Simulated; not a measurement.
# HgC4F6, r2SCAN: a self-consistent calculation at fixed positions

Program: an electronic-structure code (development build), plane waves with its own PAW datasets. The cell is a slab in vacuum. It was generated, and needn't be a real material.

## Input

Lengths are in Å, energies in eV and positions fractional. Keys for the starting density, mixing and convergence are left out.

```yaml
crystal:
  lattice:
    - [5.096627, 0.0, 0.0]
    - [-2.172658, -6.151991, 0.0]
    - [0.0, 0.0, 14.096074]
  atoms:
    - { symbol: Hg, position: [0.801695, 0.860816, 0.143037] }
    - { symbol: C, position: [0.959089, 0.618147, 0.182726] }
    - { symbol: C, position: [0.659232, 0.100761, 0.086229] }
    - { symbol: F, position: [0.20025, 0.60228, 0.139419] }
    - { symbol: F, position: [0.426466, 0.123956, 0.130585] }
    - { symbol: C, position: [0.847138, 0.480228, 0.255974] }
    - { symbol: C, position: [0.792047, 0.242033, 0.016238] }
    - { symbol: F, position: [0.942122, 0.315638, 0.280174] }
    - { symbol: F, position: [0.180717, 0.021731, 0.348791] }
    - { symbol: F, position: [0.603498, 0.47484, 0.298884] }
    - { symbol: F, position: [0.53156, 0.854538, 0.333028] }
kpoints:
  mp_grid: { grid: [4, 3, 1], shift: [0.0, 0.0, 0.0] }
magnetization:
  spin_polarized: false
scf:
  occupations: { method: cold, width: 0.2214 }
  lower_state_search: "off"
hamiltonian:
  pseudopotentials: { kind: paw }
  xc: r2scan
basis:
  ecutwfc: 500
```

## Result

- Free energy: -19674.4806 eV per cell, -1788.5891 eV per atom (its zero depends on the PAW datasets)
- Energy extrapolated to zero smearing: -19674.5041 eV per cell
- Valence electrons: 78
- k-points at the start of the run: 7
- Spin: not polarised

Electrons near each atom are the smooth valence density's integral over a sphere (radii in Å: Hg 1.40, C 1.06, F 0.96). The spheres may overlap, only waves up to 11 Å⁻¹ are summed, and the values aren't ionic charges.

| Atom | Electrons |
|---|---|
| Hg 1 | 18.68 |
| C 2 | 4.47 |
| C 3 | 4.53 |
| F 4 | 6.77 |
| F 5 | 6.78 |
| C 6 | 4.99 |
| C 7 | 3.64 |
| F 8 | 6.79 |
| F 9 | 6.39 |
| F 10 | 6.77 |
| F 11 | 6.42 |

Long-wave Fourier components of the smooth valence density, as its integral over the cell times exp(-iG·r), in electrons:

| h k l | d, Å | Re | Im |
|---|---|---|---|
| 0 0 1 | 14.096 | 18.8 | -60.3 |
| 0 0 2 | 7.048 | -23.4 | -18.3 |
| 0 1 0 | 6.152 | 9.45 | 6.51 |
| 0 1 1 | 5.638 | 12.0 | -1.49 |
| 0 1 -1 | 5.638 | -2.58 | 7.01 |
| 1 0 0 | 4.806 | 2.67 | 16.9 |
| 0 0 3 | 4.699 | -4.00 | -6.88 |
| 0 1 2 | 4.635 | 17.1 | -9.53 |
| 0 1 -2 | 4.635 | -2.59 | 1.20 |
| 1 -1 0 | 4.603 | -1.05 | 1.27 |
| 1 0 1 | 4.549 | 15.2 | 7.62 |
| 1 0 -1 | 4.549 | -8.74 | 12.9 |
| 1 -1 1 | 4.376 | -2.60 | 2.28 |
| 1 -1 -1 | 4.376 | -2.32 | 4.91 |

This state isn't known to be the ground state.
